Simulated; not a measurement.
# S4Si2Zn, PBE0: a self-consistent calculation at fixed positions

Program: an electronic-structure code (development build), plane waves with its own PAW datasets. The cell is a known structure type with other elements put in, then strained and with its atoms displaced. It was generated, and needn't be a real material.

## Input

Lengths are in Å, energies in eV and positions fractional. Keys for the starting density, mixing and convergence are left out.

```yaml
crystal:
  lattice:
    - [-0.003138, 5.146836, 0.011835]
    - [5.136696, -0.003138, -0.00343]
    - [2.570208, 2.560016, -5.158213]
  atoms:
    - { symbol: S, position: [0.343984, 0.406978, 0.750915] }
    - { symbol: S, position: [0.607726, 0.09054, 0.251673] }
    - { symbol: S, position: [0.919692, 0.869961, 0.749629] }
    - { symbol: S, position: [0.126192, 0.654881, 0.251119] }
    - { symbol: Si, position: [0.762018, 0.24582, 0.484683] }
    - { symbol: Zn, position: [0.00204, 0.004281, 0.997339] }
    - { symbol: Si, position: [0.498806, 0.504607, 0.996619] }
kpoints:
  mp_grid: { grid: [2, 2, 2], shift: [0, 0, 0] }
magnetization:
  spin_polarized: false
scf:
  occupations: { method: fermi_dirac }
hamiltonian:
  pseudopotentials: { kind: paw }
  xc: pbe0
basis:
  ecutwfc: 420
```

## Result

The hybrid ran on the mesh above. Its free energy and density were then corrected to a 4×4×4 mesh, by adding the change that a PBE run showed between the two meshes.

- Free energy: -8203.1728 eV per cell, -1171.8818 eV per atom (its zero depends on the PAW datasets)
- Valence electrons: 44
- k-points at the start of the run: 8
- Spin: not polarised

Electrons near each atom are the smooth valence density's integral over a sphere (radii in Å: S 1.32, Si 1.40, Zn 1.40). The spheres may overlap, only waves up to 11 Å⁻¹ are summed, and the values aren't ionic charges.

| Atom | Electrons |
|---|---|
| S 1 | 5.43 |
| S 2 | 5.47 |
| S 3 | 5.48 |
| S 4 | 5.49 |
| Si 5 | 3.23 |
| Zn 6 | 12.04 |
| Si 7 | 3.41 |

Long-wave Fourier components of the smooth valence density, as its integral over the cell times exp(-iG·r), in electrons:

| h k l | d, Å | Re | Im |
|---|---|---|---|
| 0 0 1 | 5.162 | 10.3 | 0.01 |
| 1 0 0 | 4.615 | 9.07 | 0.15 |
| 0 1 1 | 4.601 | 8.04 | 0.19 |
| 1 0 1 | 4.598 | 9.04 | -0.50 |
| 0 1 0 | 4.596 | 8.48 | -0.36 |
| 1 -1 0 | 3.638 | 8.77 | 0.35 |
| 1 1 1 | 3.634 | 8.94 | 0.99 |
| 1 -1 -1 | 2.980 | 10.8 | -10.2 |
| 1 1 0 | 2.975 | 10.7 | 9.86 |
| 1 1 2 | 2.968 | 9.81 | -10.2 |
| 1 -1 1 | 2.968 | 9.96 | 10.4 |
| 1 0 -1 | 2.867 | 6.65 | -1.97 |
| 0 1 2 | 2.861 | 7.28 | -1.82 |
| 0 1 -1 | 2.857 | 7.12 | 1.42 |

This state isn't known to be the ground state.
